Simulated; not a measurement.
# LaBAl2Br2, r2SCANh: a self-consistent calculation at fixed positions

Program: an electronic-structure code (development build), plane waves with its own PAW datasets. The cell is a known structure type with other elements put in, at an estimated volume. It was generated, and needn't be a real material.

## Input

Lengths are in Å, energies in eV and positions fractional. Keys for the starting density, mixing and convergence are left out.

```yaml
crystal:
  lattice:
    - [4.692944, 0.0, 0.0]
    - [0.0, 4.692944, 0.0]
    - [0.0, 0.0, 6.309978]
  atoms:
    - { symbol: La, position: [0.0, 0.0, 0.5] }
    - { symbol: B, position: [0.0, 0.0, 0.0] }
    - { symbol: Al, position: [0.5, 0.5, 0.2537] }
    - { symbol: Al, position: [0.5, 0.5, 0.7463] }
    - { symbol: Br, position: [0.0, 0.5, 0.0] }
    - { symbol: Br, position: [0.5, 0.0, 0.0] }
kpoints:
  mp_grid: { grid: [2, 2, 2], shift: [0, 0, 0] }
magnetization:
  spin_polarized: false
scf:
  occupations: { method: fermi_dirac, width: 0.018 }
hamiltonian:
  pseudopotentials: { kind: paw }
  xc: r2scanh
basis:
  ecutwfc: 500
```

## Result

The hybrid ran on the mesh above. Its free energy and density were then corrected to a 4×4×3 mesh, by adding the change that an r2SCAN run showed between the two meshes.

- Free energy: -13082.3774 eV per cell, -2180.3962 eV per atom (its zero depends on the PAW datasets)
- Valence electrons: 34
- k-points at the start of the run: 6
- Spin: not polarised

Electrons near each atom are the smooth valence density's integral over a sphere (radii in Å: La 1.40, B 1.15, Al 1.40, Br 1.40). The spheres may overlap, only waves up to 11 Å⁻¹ are summed, and the values aren't ionic charges.

| Atom | Electrons |
|---|---|
| La 1 | 8.04 |
| B 2 | 2.44 |
| Al 3 | 1.80 |
| Al 4 | 1.80 |
| Br 5 | 6.22 |
| Br 6 | 6.22 |

Long-wave Fourier components of the smooth valence density, as its integral over the cell times exp(-iG·r), in electrons:

| h k l | d, Å | Re | Im |
|---|---|---|---|
| 0 0 1 | 6.310 | 5.27 | 0.00 |
| 0 1 0 | 4.693 | 6.02 | 0.00 |
| 1 0 0 | 4.693 | 6.02 | 0.00 |
| 0 1 1 | 3.766 | -3.42 | 0.00 |
| 0 1 -1 | 3.766 | -3.42 | 0.00 |
| 1 0 1 | 3.766 | -3.42 | 0.00 |
| 1 0 -1 | 3.766 | -3.42 | 0.00 |
| 1 1 0 | 3.318 | 0.88 | 0.00 |
| 1 -1 0 | 3.318 | 0.88 | 0.00 |
| 0 0 2 | 3.155 | 10.6 | 0.00 |
| 1 1 1 | 2.937 | -7.97 | 0.00 |
| 1 1 -1 | 2.937 | -7.97 | 0.00 |
| 1 -1 1 | 2.937 | -7.97 | 0.00 |
| 1 -1 -1 | 2.937 | -7.97 | 0.00 |

This state isn't known to be the ground state.
